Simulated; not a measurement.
# Ni2C2O6, PBE: a self-consistent calculation at fixed positions

Program: an electronic-structure code (development build), plane waves with its own PAW datasets. The cell is strained, with displaced atoms. It was generated, and needn't be a real material.

## Input

Lengths are in Å, energies in eV and positions fractional. Keys for the starting density, mixing and convergence are left out.

```yaml
crystal:
  lattice:
    - [4.574339, 0.021035, -0.00739]
    - [-2.268952, 3.962599, 0.011466]
    - [-2.288968, 1.323408, 4.882321]
  atoms:
    - { symbol: Ni, position: [0.960678, 0.988139, 0.974245] }
    - { symbol: Ni, position: [0.50941, 0.547835, 0.497202] }
    - { symbol: C, position: [0.256321, 0.737969, 0.728869] }
    - { symbol: C, position: [0.738289, 0.279157, 0.244293] }
    - { symbol: O, position: [0.989378, 0.504533, 0.746523] }
    - { symbol: O, position: [0.539296, 0.742668, 0.757337] }
    - { symbol: O, position: [0.236368, 0.037499, 0.756981] }
    - { symbol: O, position: [0.021005, 0.526089, 0.240035] }
    - { symbol: O, position: [0.46844, 0.243343, 0.243704] }
    - { symbol: O, position: [0.777041, 0.987156, 0.250549] }
kpoints:
  mp_grid: { grid: [5, 5, 4], shift: [0.0, 0.0, 0.0] }
magnetization:
  spin_polarized: false
scf:
  occupations: { method: tetrahedron }
  lower_state_search: "off"
hamiltonian:
  pseudopotentials: { kind: paw }
  xc: pbe
basis:
  ecutwfc: 420
```

## Result

- Free energy: -15577.9584 eV per cell, -1557.7958 eV per atom (its zero depends on the PAW datasets)
- Valence electrons: 80
- k-points at the start of the run: 51
- Spin: not polarised

Electrons near each atom are the smooth valence density's integral over a sphere (radii in Å: Ni 1.38, C 1.06, O 0.95). The spheres may overlap, only waves up to 11 Å⁻¹ are summed, and the values aren't ionic charges.

| Atom | Electrons |
|---|---|
| Ni 1 | 17.87 |
| Ni 2 | 17.64 |
| C 3 | 6.16 |
| C 4 | 6.37 |
| O 5 | 6.14 |
| O 6 | 6.11 |
| O 7 | 5.72 |
| O 8 | 6.06 |
| O 9 | 6.14 |
| O 10 | 5.82 |

Long-wave Fourier components of the smooth valence density, as the integral over the cell of the density times exp(-iG·r), in electrons:

| h k l | d, Å | Re | Im |
|---|---|---|---|
| 0 0 1 | 4.876 | 0.40 | 2.20 |
| 1 0 0 | 3.840 | 0.77 | 4.35 |
| 0 1 0 | 3.830 | -0.06 | 5.71 |
| 1 -1 -1 | 3.817 | 1.19 | -4.38 |
| 1 0 -1 | 3.497 | 17.3 | 0.48 |
| 0 1 1 | 3.497 | 15.8 | -1.37 |
| 1 -1 0 | 3.468 | 18.8 | 4.88 |
| 1 0 1 | 2.692 | 33.3 | 4.46 |
| 1 -1 -2 | 2.689 | 33.0 | 0.08 |
| 0 1 -1 | 2.685 | 34.7 | -5.03 |
| 0 0 2 | 2.438 | -2.16 | 3.52 |
| 0 1 2 | 2.360 | -0.17 | 8.65 |
| 1 0 -2 | 2.358 | -0.72 | 0.85 |
| 1 -1 1 | 2.345 | -0.73 | 1.37 |

This state isn't known to be the ground state. Spin polarisation was switched off, and a magnetic state may lie much lower.
